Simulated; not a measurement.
# Ni4Th2, r2SCAN: a self-consistent calculation at fixed positions

Program: an electronic-structure code (development build), plane waves with its own PAW datasets. The cell is disordered. It was generated, and needn't be a real material.

## Input

Lengths are in Å, energies in eV and positions fractional. Keys for the starting density, mixing and convergence are left out.

```yaml
crystal:
  lattice:
    - [4.856582, -0.257477, -0.682089]
    - [1.271409, 4.382593, -0.870975]
    - [0.463522, -0.247312, 4.905915]
  atoms:
    - { symbol: Ni, position: [0.983463, 0.204576, 0.628876] }
    - { symbol: Ni, position: [0.740058, 0.233162, 0.04499] }
    - { symbol: Ni, position: [0.388521, 0.98344, 0.97773] }
    - { symbol: Ni, position: [0.14772, 0.707825, 0.610638] }
    - { symbol: Th, position: [0.125772, 0.569823, 0.081723] }
    - { symbol: Th, position: [0.598087, 0.876778, 0.46703] }
kpoints:
  mp_grid: { grid: [4, 4, 4], shift: [0.5, 0.5, 0.0] }
magnetization:
  spin_polarized: false
scf:
  occupations: { method: fermi_dirac }
  lower_state_search: "off"
hamiltonian:
  pseudopotentials: { kind: paw }
  xc: r2scan
basis:
  ecutwfc: 500
```

## Result

- Free energy: -49869.9556 eV per cell, -8311.6593 eV per atom (its zero depends on the PAW datasets)
- Energy extrapolated to zero smearing: -49869.8907 eV per cell
- Valence electrons: 96
- k-points at the start of the run: 32
- Spin: not polarised

Electrons near each atom are the smooth valence density's integral over a sphere (radii in Å: Ni 1.38, Th 1.40). The spheres may overlap, only waves up to 11 Å⁻¹ are summed, and the values aren't ionic charges.

| Atom | Electrons |
|---|---|
| Ni 1 | 17.87 |
| Ni 2 | 17.75 |
| Ni 3 | 18.10 |
| Ni 4 | 18.25 |
| Th 5 | 8.91 |
| Th 6 | 8.79 |

Long-wave Fourier components of the smooth valence density, as the integral over the cell of the density times exp(-iG·r), in electrons:

| h k l | d, Å | Re | Im |
|---|---|---|---|
| 0 0 1 | 4.826 | 7.13 | 14.4 |
| 1 0 0 | 4.758 | 11.5 | -6.46 |
| 0 1 0 | 4.407 | 16.2 | -6.23 |
| 1 1 0 | 3.717 | 11.9 | -5.95 |
| 0 1 -1 | 3.645 | 9.49 | -19.3 |
| 1 0 1 | 3.404 | -11.1 | 20.6 |
| 1 0 -1 | 3.373 | -32.1 | -6.94 |
| 1 1 -1 | 3.211 | -10.1 | -8.94 |
| 0 1 1 | 2.967 | 7.69 | -10.8 |
| 1 -1 0 | 2.900 | -38.6 | 5.97 |
| 1 1 1 | 2.735 | 1.27 | 1.20 |
| 1 -1 1 | 2.655 | -21.0 | -15.9 |
| 0 0 2 | 2.413 | 26.5 | -28.0 |
| 2 0 0 | 2.379 | -0.79 | -2.84 |

This state isn't known to be the ground state. Spin polarisation was switched off, and a magnetic state may lie much lower.
